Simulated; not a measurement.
# ZnBr2, a composed functional: a self-consistent calculation at fixed positions

Program: an electronic-structure code (development build), plane waves with its own PAW datasets. The cell matches entry 9009135 of the Crystallography Open Database, at 0.970 times its volume per atom.

## Input

Lengths are in Å, energies in eV and positions fractional. Keys for the starting density, mixing and convergence are left out.

```yaml
crystal:
  lattice:
    - [1.93989894, 1.12000461, 6.17930064]
    - [-1.93989894, 1.12000461, 6.17930064]
    - [0.0, -2.23999933, 6.17930064]
  atoms:
    - { symbol: Zn, position: [0.0, 0.0, 0.0] }
    - { symbol: Br, position: [0.25, 0.25, 0.25] }
    - { symbol: Br, position: [0.75, 0.75, 0.75] }
kpoints:
  mp_grid: { grid: [5, 5, 5], shift: [0.5, 0.5, 0.5] }
magnetization:
  spin_polarized: false
scf:
  occupations: { method: methfessel_paxton, width: 0.0743 }
  lower_state_search: "off"
hamiltonian:
  pseudopotentials: { kind: paw }
  xc: { exchange: r2scan, correlation: pbe }
basis:
  ecutwfc: 500
```

## Result

- Free energy: -8912.8342 eV per cell, -2970.9447 eV per atom (its zero depends on the PAW datasets)
- Energy extrapolated to zero smearing: -8912.8342 eV per cell
- Valence electrons: 26
- k-points at the start of the run: 19
- Spin: not polarised

Electrons near each atom are the smooth valence density's integral over a sphere (radii in Å: Zn 1.40, Br 1.40). The spheres may overlap, only waves up to 11 Å⁻¹ are summed, and the values aren't ionic charges.

| Atom | Electrons |
|---|---|
| Zn 1 | 10.80 |
| Br 2 | 6.10 |
| Br 3 | 6.10 |

Long-wave Fourier components of the smooth valence density, as its integral over the cell times exp(-iG·r), in electrons:

| h k l | d, Å | Re | Im |
|---|---|---|---|
| 1 1 1 | 6.179 | 10.7 | 0.00 |
| 0 0 1 | 3.306 | 8.74 | 0.00 |
| 0 1 0 | 3.306 | 8.74 | 0.00 |
| 1 0 0 | 3.306 | 8.74 | 0.00 |
| 0 1 1 | 3.159 | 2.29 | 0.00 |
| 1 0 1 | 3.159 | 2.29 | 0.00 |
| 1 1 0 | 3.159 | 2.29 | 0.00 |
| 2 2 2 | 3.090 | 2.48 | 0.00 |
| 1 1 2 | 2.720 | 12.6 | 0.00 |
| 1 2 1 | 2.720 | 12.6 | 0.00 |
| 2 1 1 | 2.720 | 12.6 | 0.00 |
| 1 2 2 | 2.490 | 7.44 | 0.00 |
| 2 1 2 | 2.490 | 7.44 | 0.00 |
| 2 2 1 | 2.490 | 7.44 | 0.00 |

This state isn't known to be the ground state.
